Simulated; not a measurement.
# ClLuGe4Bi2, r2SCAN: a self-consistent calculation at fixed positions

Program: an electronic-structure code (development build), plane waves with its own PAW datasets. The cell is a known structure type with other elements put in, at an estimated volume. It was generated, and needn't be a real material.

## Input

Lengths are in Å, energies in eV and positions fractional. Keys for the starting density, mixing and convergence are left out.

```yaml
crystal:
  lattice:
    - [4.127641, 0.0, 0.0]
    - [0.0, 4.127641, 0.0]
    - [0.0, 0.0, 9.561203]
  atoms:
    - { symbol: Cl, position: [0.0, 0.0, 0.5] }
    - { symbol: Lu, position: [0.0, 0.0, 0.0] }
    - { symbol: Ge, position: [0.5, 0.0, 0.848] }
    - { symbol: Ge, position: [0.0, 0.5, 0.848] }
    - { symbol: Ge, position: [0.5, 0.0, 0.152] }
    - { symbol: Ge, position: [0.0, 0.5, 0.152] }
    - { symbol: Bi, position: [0.5, 0.5, 0.7193] }
    - { symbol: Bi, position: [0.5, 0.5, 0.2807] }
kpoints:
  mp_grid: { grid: [4, 4, 2], shift: [0.5, 0.5, 0.0] }
magnetization:
  spin_polarized: false
scf:
  occupations: { method: fermi_dirac, width: 0.0836 }
  lower_state_search: "off"
hamiltonian:
  pseudopotentials: { kind: paw }
  xc: r2scan
basis:
  ecutwfc: 500
```

## Result

- Free energy: -57850.5845 eV per cell, -7231.3231 eV per atom (its zero depends on the PAW datasets)
- Energy extrapolated to zero smearing: -57850.5412 eV per cell
- Valence electrons: 118
- k-points at the start of the run: 6
- Spin: not polarised

Electrons near each atom are the smooth valence density's integral over a sphere (radii in Å: Cl 1.28, Lu 1.40, Ge 1.40, Bi 1.40). The spheres may overlap, only waves up to 11 Å⁻¹ are summed, and the values aren't ionic charges.

| Atom | Electrons |
|---|---|
| Cl 1 | 6.15 |
| Lu 2 | 23.92 |
| Ge 3 | 13.65 |
| Ge 4 | 13.65 |
| Ge 5 | 13.65 |
| Ge 6 | 13.65 |
| Bi 7 | 13.27 |
| Bi 8 | 13.27 |

Long-wave Fourier components of the smooth valence density, as its integral over the cell times exp(-iG·r), in electrons:

| h k l | d, Å | Re | Im |
|---|---|---|---|
| 0 0 1 | 9.561 | 42.8 | 0.00 |
| 0 0 2 | 4.781 | -9.90 | 0.00 |
| 0 1 0 | 4.128 | 4.54 | 0.00 |
| 1 0 0 | 4.128 | 4.54 | 0.00 |
| 0 1 1 | 3.790 | 18.5 | 0.00 |
| 0 1 -1 | 3.790 | 18.5 | 0.00 |
| 1 0 1 | 3.790 | 18.5 | 0.00 |
| 1 0 -1 | 3.790 | 18.5 | 0.00 |
| 0 0 3 | 3.187 | -15.5 | 0.00 |
| 0 1 2 | 3.124 | 36.7 | 0.00 |
| 0 1 -2 | 3.124 | 36.7 | 0.00 |
| 1 0 2 | 3.124 | 36.7 | 0.00 |
| 1 0 -2 | 3.124 | 36.7 | 0.00 |
| 1 1 0 | 2.919 | -2.69 | 0.00 |

This state isn't known to be the ground state.
